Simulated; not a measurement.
# Se2Co2, PBEsol +U: a self-consistent calculation at fixed positions

Program: an electronic-structure code (development build), plane waves with its own PAW datasets. The cell is strained, with displaced atoms. It was generated, and needn't be a real material.

## Input

Lengths are in Å, energies in eV and positions fractional. Keys for the starting density, mixing and convergence are left out.

```yaml
crystal:
  lattice:
    - [1.79932, 3.111742, -0.034618]
    - [-1.800028, 3.11215, -0.004447]
    - [-0.043339, -0.032398, 5.113204]
  atoms:
    - { symbol: Se, position: [0.358647, 0.303079, 0.237742] }
    - { symbol: Se, position: [0.695033, 0.671578, 0.763755] }
    - { symbol: Co, position: [0.955496, 0.997503, 0.983443] }
    - { symbol: Co, position: [0.007529, 0.999143, 0.504341] }
kpoints:
  mp_grid: { grid: [6, 6, 4], shift: [0.0, 0.0, 0.5] }
magnetization:
  spin_polarized: false
scf:
  occupations: { method: fermi_dirac, width: 0.1074 }
  lower_state_search: "off"
hamiltonian:
  pseudopotentials: { kind: paw }
  xc: pbesol
  hubbard:
    projectors: all-electron-ortho-atomic
    sites: [{ species: Co, l: d, u_eff: 4.68 }]
basis:
  ecutwfc: 420
```

## Result

- Free energy: -21028.6113 eV per cell, -5257.1528 eV per atom (its zero depends on the PAW datasets)
- Energy extrapolated to zero smearing: -21028.5608 eV per cell
- Valence electrons: 66
- k-points at the start of the run: 72
- Spin: not polarised

Electrons near each atom are the smooth valence density's integral over a sphere (radii in Å: Se 1.40, Co 1.39). The spheres may overlap, only waves up to 11 Å⁻¹ are summed, and the values aren't ionic charges.

| Atom | Electrons |
|---|---|
| Se 1 | 15.26 |
| Se 2 | 15.43 |
| Co 3 | 17.33 |
| Co 4 | 16.96 |

Eigenvalues of the Hubbard occupation matrices (for one spin):

- Co 3 3d: 0.59 0.60 0.94 0.95 0.96
- Co 4 3d: 0.54 0.61 0.95 0.96 0.96

Long-wave Fourier components of the smooth valence density, as the integral over the cell of the density times exp(-iG·r), in electrons:

| h k l | d, Å | Re | Im |
|---|---|---|---|
| 0 0 1 | 5.112 | 2.16 | 1.98 |
| 0 1 0 | 3.116 | 16.9 | -0.44 |
| 1 0 0 | 3.115 | 14.5 | 4.82 |
| 1 1 0 | 3.112 | 12.0 | 4.44 |
| 1 0 -1 | 2.685 | 16.2 | -0.37 |
| 1 1 -1 | 2.673 | -17.1 | 3.89 |
| 0 1 1 | 2.671 | -18.9 | 0.28 |
| 0 1 -1 | 2.651 | 17.4 | 0.03 |
| 1 1 1 | 2.643 | 13.9 | 4.06 |
| 1 0 1 | 2.636 | -18.5 | 8.43 |
| 0 0 2 | 2.556 | 3.77 | 1.95 |
| 1 0 -2 | 1.997 | 28.8 | -0.75 |
| 1 1 -2 | 1.988 | 26.1 | 0.43 |
| 0 1 2 | 1.984 | 22.6 | 1.92 |

This state isn't known to be the ground state. Spin polarisation was switched off, and a magnetic state may lie much lower.
